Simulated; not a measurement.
# Bi2O4Br2Sr2, r2SCAN: a self-consistent calculation at fixed positions

Program: an electronic-structure code (development build), plane waves with its own PAW datasets. The cell is strained, with displaced atoms. It was generated, and needn't be a real material.

## Input

Lengths are in Å, energies in eV and positions fractional. Keys for the starting density, mixing and convergence are left out.

```yaml
crystal:
  lattice:
    - [5.824579, -0.018576, 0.052376]
    - [2.932941, -6.321224, -0.196063]
    - [-0.051272, -0.195691, -5.743928]
  atoms:
    - { symbol: Bi, position: [0.086299, 0.830201, 0.757115] }
    - { symbol: Bi, position: [0.915691, 0.164748, 0.23341] }
    - { symbol: O, position: [0.244136, 0.007054, 0.993338] }
    - { symbol: O, position: [0.75215, 0.998983, 0.494284] }
    - { symbol: O, position: [0.756002, 0.005447, 0.005407] }
    - { symbol: O, position: [0.246298, 0.989837, 0.500813] }
    - { symbol: Br, position: [0.740966, 0.520043, 0.752057] }
    - { symbol: Br, position: [0.252441, 0.483552, 0.24663] }
    - { symbol: Sr, position: [0.389386, 0.219699, 0.765233] }
    - { symbol: Sr, position: [0.600519, 0.794669, 0.262151] }
kpoints:
  mp_grid: { grid: [4, 3, 3], shift: [0.0, 0.5, 0.5] }
magnetization:
  spin_polarized: false
scf:
  occupations: { method: cold, width: 0.0493 }
  lower_state_search: "off"
hamiltonian:
  pseudopotentials: { kind: paw }
  xc: r2scan
basis:
  ecutwfc: 500
```

## Result

- Free energy: -39802.8260 eV per cell, -3980.2826 eV per atom (its zero depends on the PAW datasets)
- Energy extrapolated to zero smearing: -39802.8260 eV per cell
- Valence electrons: 88
- k-points at the start of the run: 19
- Spin: not polarised

Electrons near each atom are the smooth valence density's integral over a sphere (radii in Å: Bi 1.40, O 0.95, Br 1.40, Sr 1.40). The spheres may overlap, only waves up to 11 Å⁻¹ are summed, and the values aren't ionic charges.

| Atom | Electrons |
|---|---|
| Bi 1 | 12.64 |
| Bi 2 | 12.69 |
| O 3 | 5.68 |
| O 4 | 5.65 |
| O 5 | 5.69 |
| O 6 | 5.66 |
| Br 7 | 6.12 |
| Br 8 | 6.12 |
| Sr 9 | 8.08 |
| Sr 10 | 8.10 |

Long-wave Fourier components of the smooth valence density, as the integral over the cell of the density times exp(-iG·r), in electrons:

| h k l | d, Å | Re | Im |
|---|---|---|---|
| 0 1 0 | 6.301 | 27.6 | 0.11 |
| 0 0 1 | 5.733 | 2.10 | -0.11 |
| 1 1 0 | 5.301 | 8.74 | 0.33 |
| 1 0 0 | 5.272 | 8.61 | -0.48 |
| 0 1 1 | 4.394 | -6.09 | -3.38 |
| 0 1 -1 | 4.101 | 7.01 | -1.42 |
| 1 0 -1 | 3.971 | -8.19 | -0.45 |
| 1 1 1 | 3.917 | -7.07 | 0.50 |
| 1 1 -1 | 3.868 | 9.08 | 0.26 |
| 1 0 1 | 3.795 | 10.8 | -0.35 |
| 1 2 0 | 3.419 | 6.74 | -0.26 |
| 1 -1 0 | 3.395 | 5.25 | 0.42 |
| 0 2 0 | 3.150 | 7.58 | 0.32 |
| 1 -1 -1 | 3.010 | -29.9 | -0.72 |

This state isn't known to be the ground state.
